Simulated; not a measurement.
# Ga2Se4Cd, PBE: a self-consistent calculation at fixed positions

Program: an electronic-structure code (development build), plane waves with its own PAW datasets. The cell is strained, with displaced atoms. It was generated, and needn't be a real material.

## Input

Lengths are in Å, energies in eV and positions fractional. Keys for the starting density, mixing and convergence are left out.

```yaml
crystal:
  lattice:
    - [-0.019046, 5.230574, 0.031326]
    - [5.233809, -0.019046, -0.004006]
    - [2.611257, 2.575462, -5.08171]
  atoms:
    - { symbol: Ga, position: [0.734218, 0.232693, 0.511077] }
    - { symbol: Se, position: [0.367565, 0.446269, 0.734939] }
    - { symbol: Se, position: [0.549077, 0.116984, 0.310742] }
    - { symbol: Se, position: [0.873651, 0.831142, 0.720679] }
    - { symbol: Se, position: [0.163904, 0.677703, 0.251443] }
    - { symbol: Ga, position: [0.500481, 0.559534, 0.991387] }
    - { symbol: Cd, position: [0.033436, 0.019783, 0.961727] }
kpoints:
  mp_grid: { grid: [4, 4, 4], shift: [0.5, 0.0, 0.5] }
magnetization:
  spin_polarized: false
scf:
  occupations: { method: fermi_dirac }
  lower_state_search: "off"
hamiltonian:
  pseudopotentials: { kind: paw }
  xc: pbe
total_charge: -1
basis:
  ecutwfc: 420
```

## Result

- Free energy: -37683.2311 eV per cell, -5383.3187 eV per atom (its zero depends on the PAW datasets)
- Energy extrapolated to zero smearing: -37683.1881 eV per cell
- Valence electrons: 111
- k-points at the start of the run: 32
- Spin: not polarised

Electrons near each atom are the smooth valence density's integral over a sphere (radii in Å: Ga 1.40, Se 1.40, Cd 1.40). The spheres may overlap, only waves up to 11 Å⁻¹ are summed, and the values aren't ionic charges.

| Atom | Electrons |
|---|---|
| Ga 1 | 12.64 |
| Se 2 | 15.45 |
| Se 3 | 15.38 |
| Se 4 | 15.69 |
| Se 5 | 15.50 |
| Ga 6 | 13.21 |
| Cd 7 | 19.21 |

Long-wave Fourier components of the smooth valence density, as its integral over the cell times exp(-iG·r), in electrons:

| h k l | d, Å | Re | Im |
|---|---|---|---|
| 0 0 1 | 5.095 | 7.50 | 6.12 |
| 1 0 0 | 4.676 | -1.24 | -0.43 |
| 0 1 1 | 4.658 | -1.26 | 8.20 |
| 0 1 0 | 4.653 | 5.47 | 1.42 |
| 1 0 1 | 4.631 | 2.64 | -7.93 |
| 1 -1 0 | 3.713 | 13.5 | -1.13 |
| 1 1 1 | 3.686 | 14.3 | -12.8 |
| 1 -1 -1 | 3.014 | 39.0 | -39.5 |
| 1 1 0 | 2.997 | 31.7 | 33.3 |
| 1 -1 1 | 2.987 | 24.1 | 46.8 |
| 1 1 2 | 2.976 | 26.6 | -38.8 |
| 1 0 -1 | 2.864 | 13.2 | -19.7 |
| 0 1 2 | 2.851 | 14.7 | -6.12 |
| 0 1 -1 | 2.847 | 2.33 | 16.4 |

This state isn't known to be the ground state.
